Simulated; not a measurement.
# NaRhRb2F6, a composed functional: a self-consistent calculation at fixed positions

Program: an electronic-structure code (development build), plane waves with its own PAW datasets. The cell is strained, with displaced atoms. It was generated, and needn't be a real material.

## Input

Lengths are in Å, energies in eV and positions fractional. Keys for the starting density, mixing and convergence are left out.

```yaml
crystal:
  lattice:
    - [-0.023729, 4.300392, 4.164172]
    - [4.149522, -0.07654, 4.216982]
    - [4.103377, 4.307057, -0.030394]
  atoms:
    - { symbol: Na, position: [0.491961, 0.548255, 0.491954] }
    - { symbol: Rh, position: [0.008511, 0.976282, 0.015227] }
    - { symbol: Rb, position: [0.253236, 0.253603, 0.255326] }
    - { symbol: Rb, position: [0.708123, 0.761881, 0.774669] }
    - { symbol: F, position: [0.811318, 0.25599, 0.207569] }
    - { symbol: F, position: [0.235322, 0.767671, 0.240867] }
    - { symbol: F, position: [0.206347, 0.795972, 0.748196] }
    - { symbol: F, position: [0.777017, 0.22492, 0.763238] }
    - { symbol: F, position: [0.257133, 0.250853, 0.721798] }
    - { symbol: F, position: [0.79908, 0.741823, 0.268488] }
kpoints:
  mp_grid: { grid: [4, 4, 4], shift: [0.5, 0.5, 0.5] }
magnetization:
  spin_polarized: false
scf:
  occupations: { method: fermi_dirac }
  lower_state_search: "off"
hamiltonian:
  pseudopotentials: { kind: paw }
  xc: { exchange: r2scan, correlation: pbe }
basis:
  ecutwfc: 500
```

## Result

- Free energy: -19325.5672 eV per cell, -1932.5567 eV per atom (its zero depends on the PAW datasets)
- Energy extrapolated to zero smearing: -19325.5672 eV per cell
- Valence electrons: 86
- k-points at the start of the run: 32
- Spin: not polarised

Electrons near each atom are the smooth valence density's integral over a sphere (radii in Å: Na 1.40, Rh 1.40, Rb 1.40, F 0.96). The spheres may overlap, only waves up to 11 Å⁻¹ are summed, and the values aren't ionic charges.

| Atom | Electrons |
|---|---|
| Na 1 | 8.53 |
| Rh 2 | 16.68 |
| Rb 3 | 7.49 |
| Rb 4 | 7.49 |
| F 5 | 6.76 |
| F 6 | 6.77 |
| F 7 | 6.82 |
| F 8 | 6.72 |
| F 9 | 6.72 |
| F 10 | 6.81 |

Long-wave Fourier components of the smooth valence density, as its integral over the cell times exp(-iG·r), in electrons:

| h k l | d, Å | Re | Im |
|---|---|---|---|
| 0 1 0 | 4.947 | 9.57 | 3.96 |
| 0 0 1 | 4.875 | 7.38 | -1.54 |
| 1 0 0 | 4.866 | 11.8 | -1.96 |
| 1 1 1 | 4.831 | 9.90 | 1.11 |
| 1 0 1 | 4.341 | 20.6 | -1.61 |
| 1 1 0 | 4.205 | 20.8 | -2.41 |
| 0 1 1 | 4.138 | 21.4 | 1.56 |
| 0 1 -1 | 3.050 | 13.9 | -2.97 |
| 1 -1 0 | 3.020 | 14.9 | -0.98 |
| 2 1 1 | 2.991 | 14.6 | 1.64 |
| 1 1 2 | 2.971 | 13.4 | -4.10 |
| 1 2 1 | 2.957 | 13.9 | 1.44 |
| 1 0 -1 | 2.942 | 15.3 | 6.04 |
| 1 -1 1 | 2.626 | -0.80 | -3.76 |

This state isn't known to be the ground state.
